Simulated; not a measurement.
# K4Au2Sb2, a composed functional: a self-consistent calculation at fixed positions

Program: an electronic-structure code (development build), plane waves with its own PAW datasets. The cell is a known structure type with other elements put in, then strained and with its atoms displaced. It was generated, and needn't be a real material.

## Input

Lengths are in Å, energies in eV and positions fractional. Keys for the starting density, mixing and convergence are left out.

```yaml
crystal:
  lattice:
    - [5.199135, 4.126943, -0.032093]
    - [5.182923, -4.106526, -0.010905]
    - [0.025865, 0.016051, -6.324797]
  atoms:
    - { symbol: K, position: [0.68647, 0.967431, 0.752426] }
    - { symbol: K, position: [0.310208, 0.03346, 0.276817] }
    - { symbol: K, position: [0.986321, 0.681364, 0.239308] }
    - { symbol: K, position: [0.031113, 0.311056, 0.73705] }
    - { symbol: Au, position: [0.50213, 0.495155, 0.99287] }
    - { symbol: Au, position: [0.502308, 0.49351, 0.499478] }
    - { symbol: Sb, position: [0.236703, 0.767597, 0.752047] }
    - { symbol: Sb, position: [0.766567, 0.233723, 0.249357] }
kpoints:
  mp_grid: { grid: [2, 2, 2], shift: [0, 0, 0] }
magnetization:
  spin_polarized: false
scf:
  occupations: { method: fermi_dirac, width: 0.031 }
hamiltonian:
  pseudopotentials: { kind: paw }
  xc:
    exchange: pbe
    correlation: pbe
    exx: [{ coeff: 0.305, omega: 0.722 }, { coeff: 0.073 }]
basis:
  ecutwfc: 420
```

## Result

The hybrid ran on the mesh above. Its free energy and density were then corrected to a 3×3×3 mesh, by adding the change that a PBE run showed between the two meshes.

- Free energy: -45441.4405 eV per cell, -5680.1801 eV per atom (its zero depends on the PAW datasets)
- Valence electrons: 104
- k-points at the start of the run: 8
- Spin: not polarised

Electrons near each atom are the smooth valence density's integral over a sphere (radii in Å: K 1.40, Au 1.40, Sb 1.40). The spheres may overlap, only waves up to 11 Å⁻¹ are summed, and the values aren't ionic charges.

| Atom | Electrons |
|---|---|
| K 1 | 7.84 |
| K 2 | 7.84 |
| K 3 | 7.84 |
| K 4 | 7.84 |
| Au 5 | 17.83 |
| Au 6 | 17.83 |
| Sb 7 | 13.18 |
| Sb 8 | 13.18 |

Long-wave Fourier components of the smooth valence density, as the integral over the cell of the density times exp(-iG·r), in electrons:

| h k l | d, Å | Re | Im |
|---|---|---|---|
| 1 0 0 | 6.463 | -22.3 | -0.44 |
| 0 1 0 | 6.439 | -22.4 | -1.40 |
| 0 0 1 | 6.325 | -1.05 | 0.81 |
| 1 1 0 | 5.191 | 41.7 | 0.52 |
| 1 0 1 | 4.541 | 13.3 | 0.00 |
| 0 1 1 | 4.514 | -14.8 | 1.27 |
| 0 1 -1 | 4.509 | 12.9 | 1.55 |
| 1 0 -1 | 4.500 | -12.6 | 2.29 |
| 1 -1 0 | 4.117 | 1.56 | -1.09 |
| 1 1 1 | 4.029 | 1.39 | 1.74 |
| 1 1 -1 | 3.996 | 0.13 | 1.46 |
| 1 -1 1 | 3.458 | -17.8 | 1.55 |
| 1 -1 -1 | 3.442 | 17.6 | -0.85 |
| 2 0 0 | 3.232 | 9.15 | -1.60 |

This state isn't known to be the ground state.
